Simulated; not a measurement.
# Nb4O12K4, r2SCAN +U: a self-consistent calculation at fixed positions

Program: an electronic-structure code (development build), plane waves with its own PAW datasets. The cell is a crystal's, with a point defect. It was generated, and needn't be a real material.

## Input

Lengths are in Å, energies in eV and positions fractional. Keys for the starting density, mixing and convergence are left out.

```yaml
crystal:
  lattice:
    - [3.99067211, 3.99067211, 0.0]
    - [-3.99067211, 3.99067211, 0.0]
    - [0.0, 0.0, 7.98134422]
  atoms:
    - { symbol: Nb, position: [0.0, 0.0, 0.0], spin: 1.0 }
    - { symbol: Nb, position: [0.0, 0.0, 0.5] }
    - { symbol: Nb, position: [0.5, 0.5, 0.0] }
    - { symbol: Nb, position: [0.5, 0.5, 0.5] }
    - { symbol: O, position: [0.264718145, 0.735281855, 0.0] }
    - { symbol: O, position: [0.25, 0.75, 0.5] }
    - { symbol: O, position: [0.735281855, 0.264718145, 0.0] }
    - { symbol: O, position: [0.75, 0.25, 0.5] }
    - { symbol: O, position: [0.264718145, 0.264718145, 0.0] }
    - { symbol: O, position: [0.25, 0.25, 0.5] }
    - { symbol: O, position: [0.735281855, 0.735281855, 0.0] }
    - { symbol: O, position: [0.75, 0.75, 0.5] }
    - { symbol: O, position: [0.0, 0.0, 0.264718145] }
    - { symbol: O, position: [0.0, 0.0, 0.735281855] }
    - { symbol: O, position: [0.5, 0.5, 0.25] }
    - { symbol: O, position: [0.5, 0.5, 0.75] }
    - { symbol: K, position: [0.5, 0.0, 0.25] }
    - { symbol: K, position: [0.5, 0.0, 0.75] }
    - { symbol: K, position: [0.0, 0.5, 0.25] }
    - { symbol: K, position: [0.0, 0.5, 0.75] }
kpoints:
  mp_grid: { grid: [3, 3, 3], shift: [0.0, 0.0, 0.5] }
magnetization:
  spin_polarized: true
scf:
  occupations: { method: fermi_dirac }
hamiltonian:
  pseudopotentials: { kind: paw }
  xc: r2scan
  hubbard:
    projectors: all-electron-ortho-atomic
    sites: [{ species: Nb, l: d, u_eff: 5.07 }]
basis:
  ecutwfc: 500
total_charge: -1
```

## Result

- Free energy: -31238.7990 eV per cell, -1561.9399 eV per atom (its zero depends on the PAW datasets)
- Energy extrapolated to zero smearing: -31238.7989 eV per cell
- Valence electrons: 161
- k-points at the start of the run: 14 (the crystal's symmetry wasn't imposed)
- Spin: collinear
- Total spin moment of the cell: about 1.0 μB

Electrons near each atom are the smooth valence density's integral over a sphere (radii in Å: Nb 1.40, O 0.95, K 1.40). The spheres may overlap, only waves up to 11 Å⁻¹ are summed, and the values aren't ionic charges. The spin moments are the program's own, from other spheres that don't overlap.

| Atom | Electrons | Spin moment, μB |
|---|---|---|
| Nb 1 | 11.30 | 0.54 |
| Nb 2 | 12.23 | 0.02 |
| Nb 3 | 12.61 | 0.02 |
| Nb 4 | 11.83 | 0.01 |
| O 5 | 5.86 | -0.01 |
| O 6 | 5.84 | 0.00 |
| O 7 | 5.86 | -0.01 |
| O 8 | 5.84 | 0.00 |
| O 9 | 5.86 | -0.01 |
| O 10 | 5.84 | 0.00 |
| O 11 | 5.86 | -0.01 |
| O 12 | 5.84 | 0.00 |
| O 13 | 5.86 | -0.01 |
| O 14 | 5.86 | -0.01 |
| O 15 | 5.85 | 0.00 |
| O 16 | 5.85 | 0.00 |
| K 17 | 7.94 | 0.00 |
| K 18 | 7.94 | 0.00 |
| K 19 | 7.94 | 0.00 |
| K 20 | 7.94 | 0.00 |

Long-wave Fourier components of the smooth valence density, as its integral over the cell times exp(-iG·r), in electrons:

| h k l | d, Å | Re | Im |
|---|---|---|---|
| 0 0 1 | 7.981 | -1.03 | 0.00 |
| 0 1 0 | 5.644 | -2.13 | 0.00 |
| 1 0 0 | 5.644 | -2.07 | 0.00 |
| 0 1 1 | 4.608 | -3.06 | 0.00 |
| 0 1 -1 | 4.608 | -3.06 | 0.00 |
| 1 0 1 | 4.608 | -3.02 | 0.00 |
| 1 0 -1 | 4.608 | -3.02 | 0.00 |
| 0 0 2 | 3.991 | 29.6 | 0.00 |
| 1 1 0 | 3.991 | 29.6 | 0.00 |
| 1 -1 0 | 3.991 | 29.6 | 0.00 |
| 1 1 1 | 3.569 | -0.68 | 0.00 |
| 1 1 -1 | 3.569 | -0.68 | 0.00 |
| 1 -1 1 | 3.569 | -0.68 | 0.00 |
| 1 -1 -1 | 3.569 | -0.68 | 0.00 |

This state isn't known to be the ground state.
